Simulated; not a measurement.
# Pd4Sr2, a composed functional: a self-consistent calculation at fixed positions

Program: an electronic-structure code (development build), plane waves with its own PAW datasets. The cell is a known structure type with other elements put in, at an estimated volume. It was generated, and needn't be a real material.

## Input

Lengths are in Å, energies in eV and positions fractional. Keys for the starting density, mixing and convergence are left out.

```yaml
crystal:
  lattice:
    - [0.0, 3.914164, 3.914164]
    - [3.914164, 0.0, 3.914164]
    - [3.914164, 3.914164, 0.0]
  atoms:
    - { symbol: Pd, position: [0.625, 0.625, 0.625] }
    - { symbol: Pd, position: [0.125, 0.625, 0.625] }
    - { symbol: Pd, position: [0.625, 0.625, 0.125] }
    - { symbol: Pd, position: [0.625, 0.125, 0.625] }
    - { symbol: Sr, position: [0.0, 0.0, 0.0] }
    - { symbol: Sr, position: [0.25, 0.25, 0.25] }
kpoints:
  mp_grid: { grid: [4, 4, 4], shift: [0.0, 0.0, 0.0] }
magnetization:
  spin_polarized: false
scf:
  occupations: { method: fermi_dirac, width: 0.0392 }
  lower_state_search: "off"
hamiltonian:
  pseudopotentials: { kind: paw }
  xc: { exchange: r2scan, correlation: pbesol }
basis:
  ecutwfc: 500
```

## Result

- Free energy: -35103.5579 eV per cell, -5850.5930 eV per atom (its zero depends on the PAW datasets)
- Energy extrapolated to zero smearing: -35103.5485 eV per cell
- Valence electrons: 92
- k-points at the start of the run: 8
- Spin: not polarised

Electrons near each atom are the smooth valence density's integral over a sphere (radii in Å: Pd 1.40, Sr 1.40). The spheres may overlap, only waves up to 11 Å⁻¹ are summed, and the values aren't ionic charges.

| Atom | Electrons |
|---|---|
| Pd 1 | 17.37 |
| Pd 2 | 17.37 |
| Pd 3 | 17.37 |
| Pd 4 | 17.37 |
| Sr 5 | 8.11 |
| Sr 6 | 8.11 |

Long-wave Fourier components of the smooth valence density, as its integral over the cell times exp(-iG·r), in electrons:

| h k l | d, Å | Re | Im |
|---|---|---|---|
| 0 0 1 | 4.520 | -14.2 | 14.2 |
| 0 1 0 | 4.520 | -14.2 | 14.2 |
| 1 0 0 | 4.520 | -14.2 | 14.2 |
| 1 1 1 | 4.520 | -14.2 | -14.2 |
| 0 1 -1 | 2.768 | 8.25 | 0.00 |
| 1 0 -1 | 2.768 | 8.25 | 0.00 |
| 1 1 2 | 2.768 | 8.25 | 0.00 |
| 1 2 1 | 2.768 | 8.25 | 0.00 |
| 1 -1 0 | 2.768 | 8.25 | 0.00 |
| 2 1 1 | 2.768 | 8.25 | 0.00 |
| 0 1 2 | 2.360 | 16.4 | 16.4 |
| 0 2 1 | 2.360 | 16.4 | 16.4 |
| 1 0 2 | 2.360 | 16.4 | 16.4 |
| 1 2 2 | 2.360 | 16.4 | -16.4 |

This state isn't known to be the ground state.
